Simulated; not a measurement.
# Ba2BiSbP6, PBE0: a self-consistent calculation at fixed positions

Program: an electronic-structure code (development build), plane waves with its own PAW datasets. The cell is a known structure type with other elements put in, at an estimated volume. It was generated, and needn't be a real material.

## Input

Lengths are in Å, energies in eV and positions fractional. Keys for the starting density, mixing and convergence are left out.

```yaml
crystal:
  lattice:
    - [-4.757383, 4.757405, 0.0]
    - [4.757383, 0.0, 4.757405]
    - [4.757383, 4.757405, 0.0]
  atoms:
    - { symbol: Ba, position: [0.25, 0.5, 0.25] }
    - { symbol: Ba, position: [0.75, 0.5, 0.75] }
    - { symbol: Bi, position: [0.0, 0.0, 0.0] }
    - { symbol: Sb, position: [0.5, 0.0, 0.5] }
    - { symbol: P, position: [0.73129, 0.0, 0.26871] }
    - { symbol: P, position: [0.26871, 0.0, 0.26871] }
    - { symbol: P, position: [0.26871, 0.0, 0.73129] }
    - { symbol: P, position: [0.73129, 0.0, 0.73129] }
    - { symbol: P, position: [0.26871, 0.53742, 0.73129] }
    - { symbol: P, position: [0.73129, 0.46258, 0.26871] }
kpoints:
  mp_grid: { grid: [2, 2, 2], shift: [0, 0, 0] }
magnetization:
  spin_polarized: false
scf:
  occupations: { method: fermi_dirac }
hamiltonian:
  pseudopotentials: { kind: paw }
  xc: pbe0
basis:
  ecutwfc: 420
```

## Result

The hybrid ran on the mesh above. Its free energy and density were then corrected to a 4×4×4 mesh, by adding the change that a PBE run showed between the two meshes.

- Free energy: -35320.6023 eV per cell, -3532.0602 eV per atom (its zero depends on the PAW datasets)
- Valence electrons: 80
- k-points at the start of the run: 3
- Spin: not polarised

Electrons near each atom are the smooth valence density's integral over a sphere (radii in Å: Ba 1.40, Bi 1.40, Sb 1.40, P 1.39). The spheres may overlap, only waves up to 11 Å⁻¹ are summed, and the values aren't ionic charges.

| Atom | Electrons |
|---|---|
| Ba 1 | 7.38 |
| Ba 2 | 7.38 |
| Bi 3 | 13.09 |
| Sb 4 | 14.53 |
| P 5 | 4.75 |
| P 6 | 4.75 |
| P 7 | 4.75 |
| P 8 | 4.75 |
| P 9 | 4.75 |
| P 10 | 4.75 |

Long-wave Fourier components of the smooth valence density, as its integral over the cell times exp(-iG·r), in electrons:

| h k l | d, Å | Re | Im |
|---|---|---|---|
| 0 0 1 | 5.493 | -3.09 | 0.00 |
| 0 1 1 | 5.493 | -3.09 | 0.00 |
| 1 0 0 | 5.493 | -3.09 | 0.00 |
| 1 -1 0 | 5.493 | -3.09 | 0.00 |
| 1 0 1 | 4.757 | 17.3 | 0.00 |
| 0 1 0 | 4.757 | 17.3 | 0.00 |
| 1 -1 -1 | 4.757 | 17.3 | 0.00 |
| 0 1 2 | 3.364 | 22.3 | 0.00 |
| 1 1 1 | 3.364 | 22.3 | 0.00 |
| 1 -2 -1 | 3.364 | 22.3 | 0.00 |
| 1 -1 1 | 3.364 | 22.3 | 0.00 |
| 2 -1 0 | 3.364 | 22.3 | 0.00 |
| 1 0 -1 | 3.364 | 22.3 | 0.00 |
| 2 0 1 | 2.869 | -0.64 | 0.00 |

This state isn't known to be the ground state.
